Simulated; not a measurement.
# H2Se4, a composed functional: a self-consistent calculation at fixed positions

Program: an electronic-structure code (development build), plane waves with its own PAW datasets. The cell is a known structure type with other elements put in, then strained and with its atoms displaced. It was generated, and needn't be a real material.

## Input

Lengths are in Å, energies in eV and positions fractional. Keys for the starting density, mixing and convergence are left out.

```yaml
crystal:
  lattice:
    - [1.47257, 2.694483, -0.101473]
    - [-1.552278, 2.740502, -0.012]
    - [-0.351701, -0.257522, 12.629675]
  atoms:
    - { symbol: H, position: [0.34489, 0.335993, 0.250733] }
    - { symbol: H, position: [0.658323, 0.638663, 0.749643] }
    - { symbol: Se, position: [0.365862, 0.350466, 0.608083] }
    - { symbol: Se, position: [0.625765, 0.70164, 0.110653] }
    - { symbol: Se, position: [0.373701, 0.338291, 0.874026] }
    - { symbol: Se, position: [0.670691, 0.63939, 0.376149] }
kpoints:
  mp_grid: { grid: [7, 7, 2], shift: [0.0, 0.5, 0.5] }
magnetization:
  spin_polarized: false
scf:
  occupations: { method: fermi_dirac }
  lower_state_search: "off"
hamiltonian:
  pseudopotentials: { kind: paw }
  xc: { exchange: { rpbe: 0.81, rpw86: 0.19 }, correlation: lda }
basis:
  ecutwfc: 420
```

## Result

- Free energy: -22100.6939 eV per cell, -3683.4490 eV per atom (its zero depends on the PAW datasets)
- Energy extrapolated to zero smearing: -22100.6187 eV per cell
- Valence electrons: 66
- k-points at the start of the run: 49
- Spin: not polarised

Electrons near each atom are the smooth valence density's integral over a sphere (radii in Å: H 0.66, Se 1.40). The spheres may overlap, only waves up to 11 Å⁻¹ are summed, and the values aren't ionic charges.

| Atom | Electrons |
|---|---|
| H 1 | 0.49 |
| H 2 | 0.49 |
| Se 3 | 14.67 |
| Se 4 | 14.66 |
| Se 5 | 14.67 |
| Se 6 | 14.66 |

Long-wave Fourier components of the smooth valence density, as its integral over the cell times exp(-iG·r), in electrons:

| h k l | d, Å | Re | Im |
|---|---|---|---|
| 0 0 1 | 12.605 | -0.31 | -0.05 |
| 0 0 2 | 6.303 | 3.88 | 0.55 |
| 0 0 3 | 4.202 | -0.89 | -0.07 |
| 0 0 4 | 3.151 | -41.5 | -8.49 |
| 1 1 0 | 2.715 | -13.3 | 1.35 |
| 1 1 -1 | 2.678 | 23.3 | -3.62 |
| 0 1 0 | 2.675 | -21.2 | 0.60 |
| 0 1 1 | 2.634 | 24.7 | 1.05 |
| 1 1 1 | 2.631 | -25.0 | 1.68 |
| 1 0 0 | 2.604 | -25.6 | 1.27 |
| 0 1 -1 | 2.601 | -18.2 | 3.24 |
| 1 0 -1 | 2.587 | -20.9 | 1.28 |
| 1 1 -2 | 2.533 | -1.30 | -0.33 |
| 0 0 5 | 2.521 | 0.67 | 0.29 |

This state isn't known to be the ground state.
